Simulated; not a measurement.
# Bi4Ca2O8, a composed functional: a self-consistent calculation at fixed positions

Program: an electronic-structure code (development build), plane waves with its own PAW datasets. The cell is a known structure type with other elements put in, at an estimated volume. It was generated, and needn't be a real material.

## Input

Lengths are in Å, energies in eV and positions fractional. Keys for the starting density, mixing and convergence are left out.

```yaml
crystal:
  lattice:
    - [3.334372, 0.0, 0.0]
    - [1.667186, -5.525703, 0.0]
    - [0.0, 0.0, -10.506958]
  atoms:
    - { symbol: Bi, position: [0.3652, 0.2696, 0.9275] }
    - { symbol: Bi, position: [0.6348, 0.7304, 0.4275] }
    - { symbol: Bi, position: [0.6348, 0.7304, 0.0725] }
    - { symbol: Bi, position: [0.3652, 0.2696, 0.5725] }
    - { symbol: Ca, position: [0.1076, 0.7848, 0.75] }
    - { symbol: Ca, position: [0.8924, 0.2152, 0.25] }
    - { symbol: O, position: [0.287, 0.426, 0.372] }
    - { symbol: O, position: [0.713, 0.574, 0.872] }
    - { symbol: O, position: [0.713, 0.574, 0.628] }
    - { symbol: O, position: [0.287, 0.426, 0.128] }
    - { symbol: O, position: [0.0, 0.0, 0.0] }
    - { symbol: O, position: [0.0, 0.0, 0.5] }
    - { symbol: O, position: [0.461, 0.078, 0.75] }
    - { symbol: O, position: [0.539, 0.922, 0.25] }
kpoints:
  mp_grid: { grid: [6, 3, 2], shift: [0.5, 0.0, 0.0] }
magnetization:
  spin_polarized: false
scf:
  occupations: { method: fermi_dirac }
  lower_state_search: "off"
hamiltonian:
  pseudopotentials: { kind: paw }
  xc: { exchange: slater, correlation: pbe }
basis:
  ecutwfc: 420
```

## Result

- Free energy: -55836.0222 eV per cell, -3988.2873 eV per atom (its zero depends on the PAW datasets)
- Energy extrapolated to zero smearing: -55836.0189 eV per cell
- Valence electrons: 128
- k-points at the start of the run: 18
- Spin: not polarised

Electrons near each atom are the smooth valence density's integral over a sphere (radii in Å: Bi 1.40, Ca 1.40, O 0.95). The spheres may overlap, only waves up to 11 Å⁻¹ are summed, and the values aren't ionic charges.

| Atom | Electrons |
|---|---|
| Bi 1 | 12.87 |
| Bi 2 | 12.87 |
| Bi 3 | 12.87 |
| Bi 4 | 12.87 |
| Ca 5 | 8.67 |
| Ca 6 | 8.67 |
| O 7 | 5.57 |
| O 8 | 5.57 |
| O 9 | 5.57 |
| O 10 | 5.57 |
| O 11 | 5.56 |
| O 12 | 5.56 |
| O 13 | 5.67 |
| O 14 | 5.67 |

Long-wave Fourier components of the smooth valence density, as its integral over the cell times exp(-iG·r), in electrons:

| h k l | d, Å | Re | Im |
|---|---|---|---|
| 0 1 0 | 5.526 | -1.37 | 0.00 |
| 0 0 2 | 5.253 | 11.8 | 0.00 |
| 0 1 1 | 4.891 | 2.76 | 0.00 |
| 0 1 -1 | 4.891 | -2.76 | 0.00 |
| 0 1 2 | 3.807 | -4.13 | 0.00 |
| 0 1 -2 | 3.807 | -4.13 | 0.00 |
| 1 0 0 | 3.192 | -17.0 | 0.00 |
| 1 1 0 | 3.192 | -17.0 | 0.00 |
| 1 0 1 | 3.054 | 7.12 | 0.00 |
| 1 0 -1 | 3.054 | -7.12 | 0.00 |
| 1 1 1 | 3.054 | -7.12 | 0.00 |
| 1 1 -1 | 3.054 | 7.12 | 0.00 |
| 0 1 3 | 2.958 | 31.4 | 0.00 |
| 0 1 -3 | 2.958 | -31.4 | 0.00 |

This state isn't known to be the ground state.
